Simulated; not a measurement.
# Se2Ni3, LDA with spin-orbit coupling: a self-consistent calculation at fixed positions

Program: an electronic-structure code (development build), plane waves with its own PAW datasets. The cell is a crystal's, with a point defect. It was generated, and needn't be a real material.

## Input

Lengths are in Å, energies in eV and positions fractional. Keys for the starting density, mixing and convergence are left out.

```yaml
crystal:
  lattice:
    - [3.073365, 1.839597, 2.521234]
    - [-2.96465, 1.65451, 2.51892]
    - [-0.105932, -3.448365, 2.487134]
  atoms:
    - { symbol: Se, position: [0.719219, 0.747819, 0.748515] }
    - { symbol: Ni, position: [0.240785, 0.270515, 0.247235], spin: 2, spin_axis: [-0.02491, -0.8108, 0.58479] }
    - { symbol: Ni, position: [0.790573, 0.230968, 0.007093], spin: 2, spin_axis: [-0.02491, -0.8108, 0.58479] }
    - { symbol: Se, position: [0.992376, 0.757108, 0.236996] }
    - { symbol: Ni, position: [0.270743, 0.012192, 0.726664], spin: 2, spin_axis: [-0.02491, -0.8108, 0.58479] }
kpoints:
  mp_grid: { grid: [4, 4, 4], shift: [0.0, 0.5, 0.5] }
magnetization:
  noncollinear: true
  spin_orbit: true
scf:
  occupations: { method: gaussian, width: 0.0547 }
hamiltonian:
  pseudopotentials: { kind: paw_fr }
  xc: lda
basis:
  ecutwfc: 420
```

## Result

- Free energy: -28085.3518 eV per cell, -5617.0704 eV per atom (its zero depends on the PAW datasets)
- Energy extrapolated to zero smearing: -28085.3468 eV per cell
- Valence electrons: 86
- k-points at the start of the run: 64
- Spin: spinor wavefunctions
- Total spin moment of the cell: about (0.0, -0.2, 0.2) μB

Electrons near each atom are the smooth valence density's integral over a sphere (radii in Å: Se 1.40, Ni 1.38). The spheres may overlap, only waves up to 11 Å⁻¹ are summed, and the values aren't ionic charges. The spin moments are the program's own, under a smooth weight round each atom that overlaps its neighbours', so an atom can show some of a neighbour's spin and they needn't add up to the total.

| Atom | Electrons | Spin moment (x, y, z), μB |
|---|---|---|
| Se 1 | 15.33 | 0.00, -0.01, 0.00 |
| Ni 2 | 17.86 | 0.00, -0.10, 0.07 |
| Ni 3 | 17.91 | 0.00, -0.06, 0.04 |
| Se 4 | 15.37 | 0.00, -0.01, 0.00 |
| Ni 5 | 17.79 | 0.00, -0.07, 0.05 |

Long-wave Fourier components of the smooth valence density, as its integral over the cell times exp(-iG·r), in electrons:

| h k l | d, Å | Re | Im |
|---|---|---|---|
| 1 0 0 | 4.379 | 13.3 | -2.60 |
| 0 0 1 | 4.247 | 14.4 | -0.80 |
| 0 1 0 | 4.222 | 15.7 | -6.26 |
| 1 0 -1 | 3.083 | 14.6 | 30.8 |
| 0 1 1 | 3.070 | -13.6 | 1.63 |
| 1 1 0 | 3.064 | -13.7 | -5.68 |
| 1 0 1 | 3.015 | -5.15 | -0.78 |
| 1 -1 0 | 3.015 | 11.6 | -14.9 |
| 0 1 -1 | 2.924 | 12.6 | -26.9 |
| 1 -1 -1 | 2.519 | -14.7 | 9.39 |
| 1 1 1 | 2.509 | 36.6 | 0.90 |
| 1 1 -1 | 2.462 | -11.5 | 0.90 |
| 1 -1 1 | 2.402 | -7.29 | 1.69 |
| 2 0 0 | 2.189 | -31.3 | 4.74 |

This state isn't known to be the ground state.
